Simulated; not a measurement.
# CdRb2Se2O6, r2SCAN: a self-consistent calculation at fixed positions

Program: an electronic-structure code (development build), plane waves with its own PAW datasets. The cell is strained, with displaced atoms. It was generated, and needn't be a real material.

## Input

Lengths are in Å, energies in eV and positions fractional. Keys for the starting density, mixing and convergence are left out.

```yaml
crystal:
  lattice:
    - [5.7616, 0.17523, -0.046659]
    - [-2.729046, 4.884772, -0.00932]
    - [-2.883413, 1.526864, 6.51348]
  atoms:
    - { symbol: Cd, position: [0.004536, 0.979469, 0.01165] }
    - { symbol: Rb, position: [0.790851, 0.174275, 0.416119] }
    - { symbol: Rb, position: [0.192718, 0.782688, 0.581155] }
    - { symbol: Se, position: [0.631445, 0.376009, 0.888523] }
    - { symbol: Se, position: [0.345609, 0.606962, 0.10177] }
    - { symbol: O, position: [0.737662, 0.256508, 0.769219] }
    - { symbol: O, position: [0.754415, 0.724826, 0.75957] }
    - { symbol: O, position: [0.270933, 0.244644, 0.770166] }
    - { symbol: O, position: [0.257728, 0.747777, 0.21933] }
    - { symbol: O, position: [0.705162, 0.736482, 0.229444] }
    - { symbol: O, position: [0.247703, 0.258713, 0.230939] }
kpoints:
  mp_grid: { grid: [4, 4, 3], shift: [0.5, 0.5, 0.0] }
magnetization:
  spin_polarized: false
scf:
  occupations: { method: gaussian, width: 0.2041 }
  lower_state_search: "off"
hamiltonian:
  pseudopotentials: { kind: paw }
  xc: r2scan
basis:
  ecutwfc: 500
```

## Result

- Free energy: -29191.1166 eV per cell, -2653.7379 eV per atom (its zero depends on the PAW datasets)
- Energy extrapolated to zero smearing: -29191.1166 eV per cell
- Valence electrons: 106
- k-points at the start of the run: 24
- Spin: not polarised

Electrons near each atom are the smooth valence density's integral over a sphere (radii in Å: Cd 1.40, Rb 1.40, Se 1.40, O 0.95). The spheres may overlap, only waves up to 11 Å⁻¹ are summed, and the values aren't ionic charges.

| Atom | Electrons |
|---|---|
| Cd 1 | 18.69 |
| Rb 2 | 7.47 |
| Rb 3 | 7.47 |
| Se 4 | 16.47 |
| Se 5 | 16.45 |
| O 6 | 5.77 |
| O 7 | 5.71 |
| O 8 | 5.66 |
| O 9 | 5.81 |
| O 10 | 5.65 |
| O 11 | 5.73 |

Long-wave Fourier components of the smooth valence density, as its integral over the cell times exp(-iG·r), in electrons:

| h k l | d, Å | Re | Im |
|---|---|---|---|
| 0 0 1 | 6.500 | 31.8 | -0.61 |
| 1 0 0 | 4.923 | 1.51 | -1.59 |
| 0 1 0 | 4.826 | -0.65 | 1.58 |
| 1 -1 -1 | 4.716 | 0.52 | -1.59 |
| 1 0 -1 | 4.568 | 17.8 | -1.08 |
| 0 1 1 | 4.402 | 13.1 | -0.78 |
| 1 -1 0 | 4.331 | 15.6 | -2.52 |
| 0 1 -1 | 3.500 | -16.6 | 2.77 |
| 1 0 1 | 3.494 | -15.7 | -3.64 |
| 1 -1 -2 | 3.451 | -17.1 | 1.29 |
| 0 0 2 | 3.250 | -3.47 | -2.87 |
| 1 0 -2 | 3.132 | 39.9 | 1.72 |
| 0 1 2 | 3.049 | 36.6 | 2.40 |
| 1 -1 1 | 3.029 | 37.7 | -3.19 |

This state isn't known to be the ground state.
